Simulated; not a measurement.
# Sn4As10Si2, a composed functional: a self-consistent calculation at fixed positions

Program: an electronic-structure code (development build), plane waves with its own PAW datasets. The cell is a known structure type with other elements put in, at an estimated volume. It was generated, and needn't be a real material.

## Input

Lengths are in Å, energies in eV and positions fractional. Keys for the starting density, mixing and convergence are left out.

```yaml
crystal:
  lattice:
    - [0.0, 0.0, 5.395247]
    - [5.534381, -5.534381, 2.697624]
    - [5.534381, 5.534381, -2.697624]
  atoms:
    - { symbol: Sn, position: [0.6683, 0.5, 0.8366] }
    - { symbol: Sn, position: [0.1683, 0.1634, 0.5] }
    - { symbol: Sn, position: [0.3317, 0.5, 0.1634] }
    - { symbol: Sn, position: [0.8317, 0.8366, 0.5] }
    - { symbol: As, position: [0.21346, 0.85692, 0.28384] }
    - { symbol: As, position: [0.07038, 0.71616, 0.85692] }
    - { symbol: As, position: [0.78654, 0.14308, 0.71616] }
    - { symbol: As, position: [0.92962, 0.28384, 0.14308] }
    - { symbol: As, position: [0.28654, 0.28384, 0.85692] }
    - { symbol: As, position: [0.42962, 0.85692, 0.71616] }
    - { symbol: As, position: [0.71346, 0.71616, 0.14308] }
    - { symbol: As, position: [0.57038, 0.14308, 0.28384] }
    - { symbol: As, position: [0.75, 0.5, 0.5] }
    - { symbol: As, position: [0.25, 0.5, 0.5] }
    - { symbol: Si, position: [0.25, 0.0, 0.0] }
    - { symbol: Si, position: [0.75, 0.0, 0.0] }
kpoints:
  mp_grid: { grid: [4, 3, 3], shift: [0.5, 0.0, 0.0] }
magnetization:
  spin_polarized: false
scf:
  occupations: { method: fermi_dirac }
  lower_state_search: "off"
hamiltonian:
  pseudopotentials: { kind: paw }
  xc: { exchange: slater, correlation: pbe }
basis:
  ecutwfc: 420
```

## Result

- Free energy: -71845.4657 eV per cell, -4490.3416 eV per atom (its zero depends on the PAW datasets)
- Energy extrapolated to zero smearing: -71845.2874 eV per cell
- Valence electrons: 214
- k-points at the start of the run: 12
- Spin: not polarised

Electrons near each atom are the smooth valence density's integral over a sphere (radii in Å: Sn 1.40, As 1.40, Si 1.40). The spheres may overlap, only waves up to 11 Å⁻¹ are summed, and the values aren't ionic charges.

| Atom | Electrons |
|---|---|
| Sn 1 | 12.16 |
| Sn 2 | 12.16 |
| Sn 3 | 12.16 |
| Sn 4 | 12.16 |
| As 5 | 13.76 |
| As 6 | 13.76 |
| As 7 | 13.76 |
| As 8 | 13.76 |
| As 9 | 13.76 |
| As 10 | 13.76 |
| As 11 | 13.76 |
| As 12 | 13.76 |
| As 13 | 13.83 |
| As 14 | 13.83 |
| Si 15 | 3.08 |
| Si 16 | 3.08 |

Long-wave Fourier components of the smooth valence density, as its integral over the cell times exp(-iG·r), in electrons:

| h k l | d, Å | Re | Im |
|---|---|---|---|
| 0 0 1 | 7.827 | -10.6 | 0.00 |
| 0 1 0 | 7.827 | -10.6 | 0.00 |
| 0 1 -1 | 5.534 | -6.16 | 0.00 |
| 0 1 1 | 5.534 | -6.16 | 0.00 |
| 0 0 2 | 3.913 | -15.3 | 0.00 |
| 0 2 0 | 3.913 | -15.3 | 0.00 |
| 1 0 1 | 3.647 | -2.82 | 0.00 |
| 1 0 -2 | 3.647 | 2.82 | 0.00 |
| 1 1 1 | 3.647 | 2.83 | 0.00 |
| 1 1 -2 | 3.647 | -2.83 | 0.00 |
| 1 2 0 | 3.647 | -2.82 | 0.00 |
| 1 2 -1 | 3.647 | 2.83 | 0.00 |
| 1 -1 0 | 3.647 | 2.82 | 0.00 |
| 1 -1 -1 | 3.647 | -2.83 | 0.00 |

This state isn't known to be the ground state.
